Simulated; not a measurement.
# SnAuTm, PBE: a self-consistent calculation at fixed positions

Program: an electronic-structure code (development build), plane waves with its own PAW datasets. The cell is a known structure type with other elements put in, then strained and with its atoms displaced. It was generated, and needn't be a real material.

## Input

Lengths are in Å, energies in eV and positions fractional. Keys for the starting density, mixing and convergence are left out.

```yaml
crystal:
  lattice:
    - [0.007892, 3.421394, 3.391596]
    - [3.40887, -0.009812, 3.409301]
    - [3.399324, 3.429552, -0.000266]
  atoms:
    - { symbol: Sn, position: [0.957447, 0.063507, 0.978118] }
    - { symbol: Au, position: [0.232072, 0.279544, 0.264359] }
    - { symbol: Tm, position: [0.505771, 0.503726, 0.480827] }
kpoints:
  mp_grid: { grid: [5, 5, 5], shift: [0.0, 0.5, 0.0] }
magnetization:
  spin_polarized: false
scf:
  occupations: { method: fermi_dirac }
  lower_state_search: "off"
hamiltonian:
  pseudopotentials: { kind: paw }
  xc: pbe
basis:
  ecutwfc: 420
```

## Result

- Free energy: -32086.9672 eV per cell, -10695.6557 eV per atom (its zero depends on the PAW datasets)
- Energy extrapolated to zero smearing: -32086.7523 eV per cell
- Valence electrons: 56
- k-points at the start of the run: 63
- Spin: not polarised

Electrons near each atom are the smooth valence density's integral over a sphere (radii in Å: Sn 1.40, Au 1.40, Tm 1.40). The spheres may overlap, only waves up to 11 Å⁻¹ are summed, and the values aren't ionic charges.

| Atom | Electrons |
|---|---|
| Sn 1 | 12.25 |
| Au 2 | 17.94 |
| Tm 3 | 20.89 |

Long-wave Fourier components of the smooth valence density, as its integral over the cell times exp(-iG·r), in electrons:

| h k l | d, Å | Re | Im |
|---|---|---|---|
| 0 1 0 | 3.952 | -11.5 | -17.5 |
| 0 0 1 | 3.937 | -9.28 | -15.0 |
| 1 1 1 | 3.937 | -5.66 | 13.0 |
| 1 0 0 | 3.925 | -6.74 | -10.8 |
| 1 0 1 | 3.430 | 12.2 | 4.69 |
| 1 1 0 | 3.401 | 12.8 | -1.24 |
| 0 1 1 | 3.400 | 13.0 | 2.84 |
| 0 1 -1 | 2.421 | 28.5 | -6.20 |
| 1 -1 0 | 2.415 | 27.7 | 6.58 |
| 1 1 2 | 2.414 | 28.9 | 1.07 |
| 1 2 1 | 2.411 | 28.4 | -5.14 |
| 2 1 1 | 2.409 | 29.1 | 1.62 |
| 1 0 -1 | 2.398 | 28.9 | 0.56 |
| 1 -1 1 | 2.070 | -6.74 | -4.56 |

This state isn't known to be the ground state.
